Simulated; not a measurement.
# Ag3Bi3S6, PBE: a self-consistent calculation at fixed positions

Program: an electronic-structure code (development build), plane waves with its own PAW datasets. The cell is strained, with displaced atoms. It was generated, and needn't be a real material.

## Input

Lengths are in Å, energies in eV and positions fractional. Keys for the starting density, mixing and convergence are left out.

```yaml
crystal:
  lattice:
    - [1.978213, 3.301377, -0.143804]
    - [-2.060651, 3.348972, -0.026273]
    - [-0.550407, -0.459848, 18.809989]
  atoms:
    - { symbol: Ag, position: [0.988627, 0.023536, 0.997135] }
    - { symbol: Ag, position: [0.290372, 0.367933, 0.665072] }
    - { symbol: Ag, position: [0.613398, 0.695333, 0.320423] }
    - { symbol: Bi, position: [0.059081, 0.965472, 0.501194] }
    - { symbol: Bi, position: [0.344706, 0.341129, 0.162561] }
    - { symbol: Bi, position: [0.670453, 0.621019, 0.842054] }
    - { symbol: S, position: [0.965149, 0.015813, 0.252101] }
    - { symbol: S, position: [0.004398, 0.994998, 0.750883] }
    - { symbol: S, position: [0.328792, 0.2938, 0.929664] }
    - { symbol: S, position: [0.649902, 0.663037, 0.06564] }
    - { symbol: S, position: [0.325609, 0.402284, 0.407223] }
    - { symbol: S, position: [0.656843, 0.64978, 0.585745] }
kpoints:
  mp_grid: { grid: [5, 5, 1], shift: [0.0, 0.5, 0.0] }
magnetization:
  spin_polarized: false
scf:
  occupations: { method: fermi_dirac }
  lower_state_search: "off"
hamiltonian:
  pseudopotentials: { kind: paw }
  xc: pbe
basis:
  ecutwfc: 420
```

## Result

- Free energy: -65375.1456 eV per cell, -5447.9288 eV per atom (its zero depends on the PAW datasets)
- Energy extrapolated to zero smearing: -65375.1402 eV per cell
- Valence electrons: 138
- k-points at the start of the run: 13
- Spin: not polarised

Electrons near each atom are the smooth valence density's integral over a sphere (radii in Å: Ag 1.40, Bi 1.40, S 1.32). The spheres may overlap, only waves up to 11 Å⁻¹ are summed, and the values aren't ionic charges.

| Atom | Electrons |
|---|---|
| Ag 1 | 18.16 |
| Ag 2 | 17.96 |
| Ag 3 | 18.03 |
| Bi 4 | 12.72 |
| Bi 5 | 12.66 |
| Bi 6 | 12.68 |
| S 7 | 5.37 |
| S 8 | 5.26 |
| S 9 | 5.41 |
| S 10 | 5.31 |
| S 11 | 5.27 |
| S 12 | 5.38 |

Long-wave Fourier components of the smooth valence density, as the integral over the cell of the density times exp(-iG·r), in electrons:

| h k l | d, Å | Re | Im |
|---|---|---|---|
| 0 0 1 | 18.767 | 2.89 | -0.64 |
| 0 0 2 | 9.384 | 0.86 | -0.41 |
| 0 0 3 | 6.256 | 17.5 | 7.04 |
| 0 0 4 | 4.692 | 3.34 | -1.37 |
| 0 0 5 | 3.753 | -4.55 | -2.55 |
| 0 1 0 | 3.488 | -3.61 | 1.52 |
| 0 1 1 | 3.445 | 15.7 | -9.81 |
| 0 1 -1 | 3.414 | -1.54 | -1.84 |
| 1 0 0 | 3.408 | -1.40 | -5.89 |
| 1 0 -1 | 3.399 | -0.55 | -0.08 |
| 1 1 0 | 3.321 | 5.37 | -4.19 |
| 1 0 1 | 3.309 | 13.3 | 14.5 |
| 1 1 -1 | 3.300 | 11.8 | 0.15 |
| 0 1 2 | 3.296 | 1.75 | 1.25 |

This state isn't known to be the ground state.
